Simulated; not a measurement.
# As8Ca4Zn14P6Yb3, a composed functional: a self-consistent calculation at fixed positions

Program: an electronic-structure code (development build), plane waves with its own PAW datasets. The cell is a stack of two films. It was generated, and needn't be a real material.

## Input

Lengths are in Å, energies in eV and positions fractional. Keys for the starting density, mixing and convergence are left out.

```yaml
crystal:
  lattice:
    - [4.06493, -0.069605, -0.007988]
    - [-0.116793, 6.74344, -0.012695]
    - [-0.050736, -0.048055, 25.352983]
  atoms:
    - { symbol: As, position: [0.27863, 0.207051, 0.067563] }
    - { symbol: As, position: [0.802287, 0.215214, 0.211127] }
    - { symbol: As, position: [0.307588, 0.203085, 0.358072] }
    - { symbol: As, position: [0.816889, 0.244791, 0.496642] }
    - { symbol: As, position: [0.805311, 0.704263, 0.117389] }
    - { symbol: As, position: [0.314227, 0.698318, 0.261712] }
    - { symbol: As, position: [0.818236, 0.712108, 0.406685] }
    - { symbol: As, position: [0.319732, 0.701864, 0.549344] }
    - { symbol: Ca, position: [0.841184, 0.954424, 0.022236] }
    - { symbol: Ca, position: [0.277812, 0.96318, 0.167819] }
    - { symbol: Ca, position: [0.778857, 0.962202, 0.30607] }
    - { symbol: Ca, position: [0.295888, 0.982834, 0.455811] }
    - { symbol: Zn, position: [0.31447, 0.578024, 0.073043] }
    - { symbol: Zn, position: [0.77383, 0.595499, 0.21274] }
    - { symbol: Zn, position: [0.306934, 0.598633, 0.36154] }
    - { symbol: Zn, position: [0.801726, 0.603592, 0.498803] }
    - { symbol: Zn, position: [0.769468, 0.343211, 0.118355] }
    - { symbol: Zn, position: [0.287985, 0.334086, 0.260255] }
    - { symbol: Zn, position: [0.78957, 0.340438, 0.404335] }
    - { symbol: Zn, position: [0.297967, 0.33853, 0.550061] }
    - { symbol: Zn, position: [0.090555, 0.466142, 0.698406] }
    - { symbol: Zn, position: [0.613519, 0.452855, 0.829431] }
    - { symbol: Zn, position: [0.099708, 0.479437, 0.959459] }
    - { symbol: Zn, position: [0.087039, 0.196508, 0.61282] }
    - { symbol: Zn, position: [0.595427, 0.177317, 0.741669] }
    - { symbol: Zn, position: [0.101263, 0.201935, 0.872608] }
    - { symbol: P, position: [0.119252, 0.090379, 0.701758] }
    - { symbol: P, position: [0.575489, 0.106461, 0.824496] }
    - { symbol: P, position: [0.092518, 0.087405, 0.956293] }
    - { symbol: P, position: [0.085126, 0.584283, 0.616572] }
    - { symbol: P, position: [0.621863, 0.564751, 0.743757] }
    - { symbol: P, position: [0.098939, 0.572398, 0.872097] }
    - { symbol: Yb, position: [0.581745, 0.821058, 0.654061] }
    - { symbol: Yb, position: [0.114937, 0.846322, 0.787046] }
    - { symbol: Yb, position: [0.60016, 0.839649, 0.921261] }
kpoints:
  mp_grid: { grid: [5, 3, 1], shift: [0.0, 0.5, 0.5] }
magnetization:
  spin_polarized: false
scf:
  occupations: { method: fermi_dirac }
  lower_state_search: "off"
hamiltonian:
  pseudopotentials: { kind: paw }
  xc: { exchange: { rpbe: 0.52, pbe: 0.48 }, correlation: lda }
basis:
  ecutwfc: 420
```

## Result

- Free energy: -139798.7940 eV per cell, -3994.2513 eV per atom (its zero depends on the PAW datasets)
- Energy extrapolated to zero smearing: -139798.5971 eV per cell
- Valence electrons: 430
- k-points at the start of the run: 8
- Spin: not polarised

Electrons near each atom are the smooth valence density's integral over a sphere (radii in Å: As 1.40, Ca 1.40, Zn 1.40, P 1.39, Yb 1.40). The spheres may overlap, only waves up to 11 Å⁻¹ are summed, and the values aren't ionic charges.

| Atom | Electrons |
|---|---|
| As 1 | 14.24 |
| As 2 | 14.39 |
| As 3 | 14.33 |
| As 4 | 14.38 |
| As 5 | 14.39 |
| As 6 | 14.41 |
| As 7 | 14.40 |
| As 8 | 14.57 |
| Ca 9 | 8.97 |
| Ca 10 | 8.53 |
| Ca 11 | 8.52 |
| Ca 12 | 8.51 |
| Zn 13 | 11.31 |
| Zn 14 | 11.40 |
| Zn 15 | 11.31 |
| Zn 16 | 11.47 |
| Zn 17 | 11.39 |
| Zn 18 | 11.36 |
| Zn 19 | 11.44 |
| Zn 20 | 11.75 |
| Zn 21 | 11.55 |
| Zn 22 | 11.57 |
| Zn 23 | 11.16 |
| Zn 24 | 11.56 |
| Zn 25 | 11.73 |
| Zn 26 | 11.54 |
| P 27 | 4.87 |
| P 28 | 4.97 |
| P 29 | 4.98 |
| P 30 | 5.10 |
| P 31 | 4.78 |
| P 32 | 4.81 |
| Yb 33 | 22.12 |
| Yb 34 | 22.15 |
| Yb 35 | 22.12 |

Long-wave Fourier components of the smooth valence density, as its integral over the cell times exp(-iG·r), in electrons:

| h k l | d, Å | Re | Im |
|---|---|---|---|
| 0 0 1 | 25.353 | -11.2 | -2.82 |
| 0 0 2 | 12.676 | -11.7 | -0.17 |
| 0 0 3 | 8.451 | -15.5 | -5.13 |
| 0 1 0 | 6.740 | -18.5 | 10.5 |
| 0 1 -1 | 6.520 | 31.8 | -19.1 |
| 0 1 1 | 6.508 | -1.34 | 28.2 |
| 0 0 4 | 6.338 | -10.9 | 1.23 |
| 0 1 -2 | 5.961 | -7.68 | -13.5 |
| 0 1 2 | 5.942 | -10.9 | 5.17 |
| 0 1 -3 | 5.279 | 21.9 | 9.36 |
| 0 1 3 | 5.260 | 4.74 | 10.8 |
| 0 0 5 | 5.071 | -13.2 | -1.78 |
| 0 1 -4 | 4.626 | 15.7 | -18.0 |
| 0 1 4 | 4.609 | -14.4 | 3.58 |

This state isn't known to be the ground state.
